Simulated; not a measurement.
# Li4O8W2, r2SCAN: a self-consistent calculation at fixed positions

Program: an electronic-structure code (development build), plane waves with its own PAW datasets. The cell matches entry 1523083 of the Crystallography Open Database, at 0.981 times its volume per atom.

## Input

Lengths are in Å, energies in eV and positions fractional. Keys for the starting density, mixing and convergence are left out.

```yaml
crystal:
  lattice:
    - [4.84596, 2.953993, 0.0]
    - [4.84596, -2.953993, 0.0]
    - [0.048742, 0.0, -4.960622]
  atoms:
    - { symbol: Li, position: [0.188, 0.464, 0.805] }
    - { symbol: Li, position: [0.536, 0.812, 0.695] }
    - { symbol: Li, position: [0.812, 0.536, 0.195] }
    - { symbol: Li, position: [0.464, 0.188, 0.305] }
    - { symbol: O, position: [0.484, 0.236, 0.621] }
    - { symbol: O, position: [0.764, 0.516, 0.879] }
    - { symbol: O, position: [0.516, 0.764, 0.379] }
    - { symbol: O, position: [0.236, 0.484, 0.121] }
    - { symbol: O, position: [0.031, 0.191, 0.437] }
    - { symbol: O, position: [0.809, 0.969, 0.063] }
    - { symbol: O, position: [0.969, 0.809, 0.563] }
    - { symbol: O, position: [0.191, 0.031, 0.937] }
    - { symbol: W, position: [0.8298, 0.1702, 0.75] }
    - { symbol: W, position: [0.1702, 0.8298, 0.25] }
kpoints:
  mp_grid: { grid: [4, 4, 4], shift: [0.5, 0.5, 0.0] }
magnetization:
  spin_polarized: false
scf:
  occupations: { method: methfessel_paxton, width: 0.0446 }
  lower_state_search: "off"
hamiltonian:
  pseudopotentials: { kind: paw }
  xc: r2scan
basis:
  ecutwfc: 500
```

## Result

- Free energy: -26173.4271 eV per cell, -1869.5305 eV per atom (its zero depends on the PAW datasets)
- Energy extrapolated to zero smearing: -26173.4271 eV per cell
- Valence electrons: 88
- k-points at the start of the run: 22
- Spin: not polarised

Electrons near each atom are the smooth valence density's integral over a sphere (radii in Å: Li 1.40, O 0.95, W 1.40). The spheres may overlap, only waves up to 11 Å⁻¹ are summed, and the values aren't ionic charges.

| Atom | Electrons |
|---|---|
| Li 1 | 4.50 |
| Li 2 | 4.50 |
| Li 3 | 4.50 |
| Li 4 | 4.50 |
| O 5 | 5.77 |
| O 6 | 5.77 |
| O 7 | 5.77 |
| O 8 | 5.77 |
| O 9 | 5.78 |
| O 10 | 5.78 |
| O 11 | 5.78 |
| O 12 | 5.78 |
| W 13 | 12.98 |
| W 14 | 12.98 |

Long-wave Fourier components of the smooth valence density, as the integral over the cell of the density times exp(-iG·r), in electrons:

| h k l | d, Å | Re | Im |
|---|---|---|---|
| 0 1 0 | 5.045 | 12.0 | 0.00 |
| 1 0 0 | 5.045 | 12.0 | 0.00 |
| 1 1 0 | 4.846 | 14.8 | 0.00 |
| 0 1 1 | 3.546 | 11.1 | 0.00 |
| 1 0 1 | 3.546 | -11.1 | 0.00 |
| 0 1 -1 | 3.528 | -19.2 | 0.00 |
| 1 0 -1 | 3.528 | 19.2 | 0.00 |
| 1 -1 0 | 2.954 | 1.14 | 0.00 |
| 1 2 0 | 2.834 | 14.5 | 0.00 |
| 2 1 0 | 2.834 | 14.5 | 0.00 |
| 1 -1 1 | 2.538 | 0.12 | 0.00 |
| 1 -1 -1 | 2.538 | -0.12 | 0.00 |
| 0 2 0 | 2.522 | -4.00 | 0.00 |
| 2 0 0 | 2.522 | -4.00 | 0.00 |

This state isn't known to be the ground state.
